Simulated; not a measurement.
# C4Fe2N4, r2SCAN: a self-consistent calculation at fixed positions

Program: an electronic-structure code (development build), plane waves with its own PAW datasets. The cell is a known structure type with other elements put in, at an estimated volume. It was generated, and needn't be a real material.

## Input

Lengths are in Å, energies in eV and positions fractional. Keys for the starting density, mixing and convergence are left out.

```yaml
crystal:
  lattice:
    - [5.849119, 0.0, 0.0]
    - [0.0, 5.849119, 0.0]
    - [0.0, 0.0, 5.849119]
  atoms:
    - { symbol: C, position: [0.1882, 0.1882, 0.1882] }
    - { symbol: C, position: [0.1882, 0.8118, 0.8118] }
    - { symbol: C, position: [0.8118, 0.8118, 0.1882] }
    - { symbol: C, position: [0.8118, 0.1882, 0.8118] }
    - { symbol: Fe, position: [0.0, 0.0, 0.0] }
    - { symbol: Fe, position: [0.5, 0.5, 0.5] }
    - { symbol: "N", position: [0.3007, 0.3007, 0.3007] }
    - { symbol: "N", position: [0.3007, 0.6993, 0.6993] }
    - { symbol: "N", position: [0.6993, 0.6993, 0.3007] }
    - { symbol: "N", position: [0.6993, 0.3007, 0.6993] }
kpoints:
  mp_grid: { grid: [3, 3, 3], shift: [0.5, 0.5, 0.5] }
magnetization:
  spin_polarized: false
scf:
  occupations: { method: methfessel_paxton, width: 0.0327 }
  lower_state_search: "off"
hamiltonian:
  pseudopotentials: { kind: paw }
  xc: r2scan
basis:
  ecutwfc: 500
```

## Result

- Free energy: -11509.4870 eV per cell, -1150.9487 eV per atom (its zero depends on the PAW datasets)
- Energy extrapolated to zero smearing: -11509.4860 eV per cell
- Valence electrons: 68
- k-points at the start of the run: 4
- Spin: not polarised

Electrons near each atom are the smooth valence density's integral over a sphere (radii in Å: C 1.06, Fe 1.40, N 1.02). The spheres may overlap, only waves up to 11 Å⁻¹ are summed, and the values aren't ionic charges.

| Atom | Electrons |
|---|---|
| C 1 | 4.72 |
| C 2 | 4.72 |
| C 3 | 4.72 |
| C 4 | 4.72 |
| Fe 5 | 16.41 |
| Fe 6 | 15.57 |
| N 7 | 5.39 |
| N 8 | 5.39 |
| N 9 | 5.39 |
| N 10 | 5.39 |

Long-wave Fourier components of the smooth valence density, as its integral over the cell times exp(-iG·r), in electrons:

| h k l | d, Å | Re | Im |
|---|---|---|---|
| 0 0 1 | 5.849 | -0.39 | 0.00 |
| 0 1 0 | 5.849 | -0.39 | 0.00 |
| 1 0 0 | 5.849 | -0.39 | 0.00 |
| 0 1 1 | 4.136 | 29.4 | 0.00 |
| 0 1 -1 | 4.136 | 29.4 | 0.00 |
| 1 0 1 | 4.136 | 29.4 | 0.00 |
| 1 0 -1 | 4.136 | 29.4 | 0.00 |
| 1 1 0 | 4.136 | 29.4 | 0.00 |
| 1 -1 0 | 4.136 | 29.4 | 0.00 |
| 1 1 1 | 3.377 | 0.24 | 20.5 |
| 1 1 -1 | 3.377 | 0.24 | -20.5 |
| 1 -1 1 | 3.377 | 0.24 | -20.5 |
| 1 -1 -1 | 3.377 | 0.24 | 20.5 |
| 0 0 2 | 2.925 | 5.73 | 0.00 |

This state isn't known to be the ground state.
